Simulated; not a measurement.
# Cs2AgAuCl6, PBE: a self-consistent calculation at fixed positions

Program: an electronic-structure code (development build), plane waves with its own PAW datasets. The cell is strained, with displaced atoms. It was generated, and needn't be a real material.

## Input

Lengths are in Å, energies in eV and positions fractional. Keys for the starting density, mixing and convergence are left out.

```yaml
crystal:
  lattice:
    - [-0.078128, 5.234069, 5.238975]
    - [5.16863, -0.068186, 5.229033]
    - [5.126893, 5.182391, -0.026449]
  atoms:
    - { symbol: Cs, position: [0.251575, 0.243059, 0.269913] }
    - { symbol: Cs, position: [0.7543, 0.736586, 0.776189] }
    - { symbol: Ag, position: [0.516917, 0.529527, 0.470261] }
    - { symbol: Au, position: [0.98777, 0.002794, 0.986194] }
    - { symbol: Cl, position: [0.731734, 0.264116, 0.253551] }
    - { symbol: Cl, position: [0.222106, 0.776863, 0.264936] }
    - { symbol: Cl, position: [0.215538, 0.775745, 0.782373] }
    - { symbol: Cl, position: [0.775716, 0.243343, 0.748038] }
    - { symbol: Cl, position: [0.223686, 0.229775, 0.753096] }
    - { symbol: Cl, position: [0.798779, 0.722031, 0.248263] }
kpoints:
  mp_grid: { grid: [3, 3, 3], shift: [0.0, 0.5, 0.5] }
magnetization:
  spin_polarized: false
scf:
  occupations: { method: fermi_dirac }
  lower_state_search: "off"
hamiltonian:
  pseudopotentials: { kind: paw }
  xc: pbe
basis:
  ecutwfc: 420
```

## Result

- Free energy: -38568.0322 eV per cell, -3856.8032 eV per atom (its zero depends on the PAW datasets)
- Energy extrapolated to zero smearing: -38567.9874 eV per cell
- Valence electrons: 98
- k-points at the start of the run: 14
- Spin: not polarised

Electrons near each atom are the smooth valence density's integral over a sphere (radii in Å: Cs 1.40, Ag 1.40, Au 1.40, Cl 1.28). The spheres may overlap, only waves up to 11 Å⁻¹ are summed, and the values aren't ionic charges.

| Atom | Electrons |
|---|---|
| Cs 1 | 6.69 |
| Cs 2 | 6.69 |
| Ag 3 | 17.86 |
| Au 4 | 17.88 |
| Cl 5 | 6.18 |
| Cl 6 | 6.17 |
| Cl 7 | 6.30 |
| Cl 8 | 6.24 |
| Cl 9 | 6.20 |
| Cl 10 | 6.22 |

Long-wave Fourier components of the smooth valence density, as the integral over the cell of the density times exp(-iG·r), in electrons:

| h k l | d, Å | Re | Im |
|---|---|---|---|
| 1 0 0 | 6.088 | 5.20 | 2.95 |
| 0 1 0 | 6.072 | 1.06 | 2.59 |
| 0 0 1 | 6.007 | 0.72 | -1.89 |
| 1 1 1 | 5.967 | 2.77 | 4.17 |
| 1 1 0 | 5.247 | 30.9 | -5.38 |
| 1 0 1 | 5.241 | 30.9 | 6.01 |
| 0 1 1 | 5.186 | 31.4 | 5.20 |
| 1 -1 0 | 3.729 | 27.5 | -3.41 |
| 0 1 -1 | 3.714 | 26.1 | -6.18 |
| 2 1 1 | 3.702 | 27.4 | 0.57 |
| 1 0 -1 | 3.701 | 27.1 | -4.67 |
| 1 2 1 | 3.675 | 26.8 | -4.32 |
| 1 1 2 | 3.645 | 26.4 | 5.72 |
| 1 -1 1 | 3.179 | -3.82 | -0.99 |

This state isn't known to be the ground state.
